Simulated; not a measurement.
# S2TlCo2, a composed functional: a self-consistent calculation at fixed positions

Program: an electronic-structure code (development build), plane waves with its own PAW datasets. The cell is strained, with displaced atoms. It was generated, and needn't be a real material.

## Input

Lengths are in Å, energies in eV and positions fractional. Keys for the starting density, mixing and convergence are left out.

```yaml
crystal:
  lattice:
    - [0.012632, 3.819971, -0.028656]
    - [3.752659, 0.012632, -0.004184]
    - [1.88989, 1.965923, -6.500108]
  atoms:
    - { symbol: S, position: [0.34755, 0.334577, 0.300151] }
    - { symbol: S, position: [0.628316, 0.611223, 0.70418] }
    - { symbol: Tl, position: [0.963422, 0.093108, 0.989609] }
    - { symbol: Co, position: [0.770977, 0.241099, 0.517946] }
    - { symbol: Co, position: [0.285679, 0.794101, 0.5079] }
kpoints:
  mp_grid: { grid: [5, 5, 3], shift: [0.0, 0.0, 0.0] }
magnetization:
  spin_polarized: false
scf:
  occupations: { method: fermi_dirac }
  lower_state_search: "off"
hamiltonian:
  pseudopotentials: { kind: paw }
  xc: { exchange: slater, correlation: lda }
basis:
  ecutwfc: 420
```

## Result

- Free energy: -23012.2438 eV per cell, -4602.4488 eV per atom (its zero depends on the PAW datasets)
- Energy extrapolated to zero smearing: -23012.1311 eV per cell
- Valence electrons: 59
- k-points at the start of the run: 38
- Spin: not polarised

Electrons near each atom are the smooth valence density's integral over a sphere (radii in Å: S 1.32, Tl 1.40, Co 1.39). The spheres may overlap, only waves up to 11 Å⁻¹ are summed, and the values aren't ionic charges.

| Atom | Electrons |
|---|---|
| S 1 | 5.43 |
| S 2 | 5.55 |
| Tl 3 | 11.18 |
| Co 4 | 16.98 |
| Co 5 | 17.02 |

Long-wave Fourier components of the smooth valence density, as the integral over the cell of the density times exp(-iG·r), in electrons:

| h k l | d, Å | Re | Im |
|---|---|---|---|
| 0 0 1 | 6.483 | -23.4 | 3.31 |
| 1 0 1 | 3.679 | 4.60 | 2.08 |
| 1 0 0 | 3.649 | 2.47 | 1.77 |
| 0 1 1 | 3.607 | -0.08 | -3.89 |
| 0 1 0 | 3.603 | 7.09 | -5.73 |
| 0 0 2 | 3.242 | 28.3 | -3.14 |
| 1 0 2 | 2.884 | 11.1 | 2.40 |
| 1 0 -1 | 2.841 | 12.6 | 1.27 |
| 0 1 2 | 2.837 | 12.7 | -2.88 |
| 0 1 -1 | 2.831 | 4.46 | -2.97 |
| 1 1 1 | 2.686 | -11.9 | 7.73 |
| 1 -1 0 | 2.668 | -15.1 | 5.54 |
| 1 1 2 | 2.492 | 24.1 | -11.4 |
| 1 -1 1 | 2.475 | 24.5 | 1.02 |

This state isn't known to be the ground state. Spin polarisation was switched off, and a magnetic state may lie much lower.
